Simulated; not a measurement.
# Hf2Br8, PBE with spin-orbit coupling: a self-consistent calculation at fixed positions

Program: an electronic-structure code (development build), plane waves with its own PAW datasets. The cell is a known structure type with other elements put in, at an estimated volume. It was generated, and needn't be a real material.

## Input

Lengths are in Å, energies in eV and positions fractional. Keys for the starting density, mixing and convergence are left out.

```yaml
crystal:
  lattice:
    - [6.555625, 0.0, 0.0]
    - [0.0, 7.643567, 0.0]
    - [-2.096764, 0.0, 6.072216]
  atoms:
    - { symbol: Hf, position: [0.5, 0.33737, 0.25] }
    - { symbol: Hf, position: [0.5, 0.66263, 0.75] }
    - { symbol: Br, position: [0.2742, 0.6063, 0.0029] }
    - { symbol: Br, position: [0.7258, 0.6063, 0.4971] }
    - { symbol: Br, position: [0.7258, 0.3937, 0.9971] }
    - { symbol: Br, position: [0.2742, 0.3937, 0.5029] }
    - { symbol: Br, position: [0.2443, 0.1375, 0.0233] }
    - { symbol: Br, position: [0.7557, 0.1375, 0.4767] }
    - { symbol: Br, position: [0.7557, 0.8625, 0.9767] }
    - { symbol: Br, position: [0.2443, 0.8625, 0.5233] }
kpoints:
  mp_grid: { grid: [3, 3, 3], shift: [0.0, 0.5, 0.5] }
magnetization:
  noncollinear: true
  spin_orbit: true
scf:
  occupations: { method: fermi_dirac }
hamiltonian:
  pseudopotentials: { kind: paw_fr }
  xc: pbe
basis:
  ecutwfc: 420
```

## Result

- Free energy: -53761.5969 eV per cell, -5376.1597 eV per atom (its zero depends on the PAW datasets)
- Energy extrapolated to zero smearing: -53761.5969 eV per cell
- Valence electrons: 108
- k-points at the start of the run: 10
- Spin: spinor wavefunctions, with every site's spin moment under 0.01 μB

Electrons near each atom are the smooth valence density's integral over a sphere (radii in Å: Hf 1.40, Br 1.40). The spheres may overlap, only waves up to 11 Å⁻¹ are summed, and the values aren't ionic charges.

| Atom | Electrons |
|---|---|
| Hf 1 | 24.15 |
| Hf 2 | 24.15 |
| Br 3 | 6.19 |
| Br 4 | 6.19 |
| Br 5 | 6.19 |
| Br 6 | 6.19 |
| Br 7 | 6.18 |
| Br 8 | 6.18 |
| Br 9 | 6.18 |
| Br 10 | 6.18 |

Long-wave Fourier components of the smooth valence density, as the integral over the cell of the density times exp(-iG·r), in electrons:

| h k l | d, Å | Re | Im |
|---|---|---|---|
| 0 1 0 | 7.644 | -28.2 | 0.00 |
| 1 0 0 | 6.197 | -48.8 | 0.00 |
| 1 1 0 | 4.814 | 25.2 | 0.00 |
| 1 -1 0 | 4.814 | 25.2 | 0.00 |
| 0 1 1 | 4.755 | -38.6 | 0.00 |
| 0 1 -1 | 4.755 | 38.6 | 0.00 |
| 1 1 -1 | 4.346 | -38.1 | 0.00 |
| 1 -1 -1 | 4.346 | 38.1 | 0.00 |
| 0 2 0 | 3.822 | -16.9 | 0.00 |
| 1 1 1 | 3.378 | 29.5 | 0.00 |
| 1 -1 1 | 3.378 | -29.5 | 0.00 |
| 1 2 0 | 3.253 | 16.0 | 0.00 |
| 1 -2 0 | 3.253 | 16.0 | 0.00 |
| 0 2 1 | 3.235 | 30.1 | 0.00 |

This state isn't known to be the ground state.
